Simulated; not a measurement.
# Ge6Ta3, PBE: a self-consistent calculation at fixed positions

Program: an electronic-structure code (development build), plane waves with its own PAW datasets. The cell is a slab in vacuum. It was generated, and needn't be a real material.

## Input

Lengths are in Å, energies in eV and positions fractional. Keys for the starting density, mixing and convergence are left out.

```yaml
crystal:
  lattice:
    - [8.790357, 0.0, 0.0]
    - [0.058116, -6.959666, 0.0]
    - [0.0, 0.0, 18.34408803]
  atoms:
    - { symbol: Ge, position: [0.550095, 0.504127, 0.53663546] }
    - { symbol: Ge, position: [0.954922, 0.834675, 0.46860813] }
    - { symbol: Ge, position: [0.795183, 0.162678, 0.46691304] }
    - { symbol: Ge, position: [0.203076, 0.506294, 0.534261] }
    - { symbol: Ge, position: [0.298742, 0.839476, 0.46638538] }
    - { symbol: Ge, position: [0.459605, 0.167483, 0.46937489] }
    - { symbol: Ta, position: [0.878143, 0.505207, 0.53086503] }
    - { symbol: Ta, position: [0.627595, 0.84456, 0.46850837] }
    - { symbol: Ta, position: [0.131672, 0.163104, 0.46336455] }
kpoints:
  mp_grid: { grid: [2, 3, 1], shift: [0.0, 0.5, 0.0] }
magnetization:
  spin_polarized: false
scf:
  occupations: { method: fermi_dirac }
hamiltonian:
  pseudopotentials: { kind: paw }
  xc: pbe
efield:
  axis: 3
  dipole_correction: true
  amplitude: -0.222
basis:
  ecutwfc: 420
```

## Result

- Free energy: -55554.3569 eV per cell, -6172.7063 eV per atom (its zero depends on the PAW datasets)
- Energy extrapolated to zero smearing: -55554.0935 eV per cell
- Valence electrons: 123
- k-points at the start of the run: 4
- Spin: not polarised

Electrons near each atom are the smooth valence density's integral over a sphere (radii in Å: Ge 1.40, Ta 1.40). The spheres may overlap, only waves up to 11 Å⁻¹ are summed, and the values aren't ionic charges.

| Atom | Electrons |
|---|---|
| Ge 1 | 12.66 |
| Ge 2 | 12.86 |
| Ge 3 | 12.84 |
| Ge 4 | 12.67 |
| Ge 5 | 12.76 |
| Ge 6 | 12.76 |
| Ta 7 | 10.83 |
| Ta 8 | 10.90 |
| Ta 9 | 10.84 |

Long-wave Fourier components of the smooth valence density, as its integral over the cell times exp(-iG·r), in electrons:

| h k l | d, Å | Re | Im |
|---|---|---|---|
| 0 0 1 | 18.344 | -118 | -7.82 |
| 0 0 2 | 9.172 | 106 | 14.7 |
| 1 0 0 | 8.790 | -0.90 | -0.17 |
| 1 0 1 | 7.927 | 0.93 | -0.51 |
| 1 0 -1 | 7.927 | 0.87 | 0.78 |
| 0 1 0 | 6.960 | 1.65 | 0.77 |
| 0 1 1 | 6.507 | -2.20 | -16.1 |
| 0 1 -1 | 6.507 | -1.12 | 14.6 |
| 1 0 2 | 6.346 | -1.04 | 1.20 |
| 1 0 -2 | 6.346 | -0.75 | -1.23 |
| 0 0 3 | 6.115 | -87.3 | -19.9 |
| 0 1 2 | 5.544 | 2.66 | 29.7 |
| 0 1 -2 | 5.544 | 0.68 | -28.0 |
| 1 1 0 | 5.479 | 2.21 | 3.91 |

This state isn't known to be the ground state.
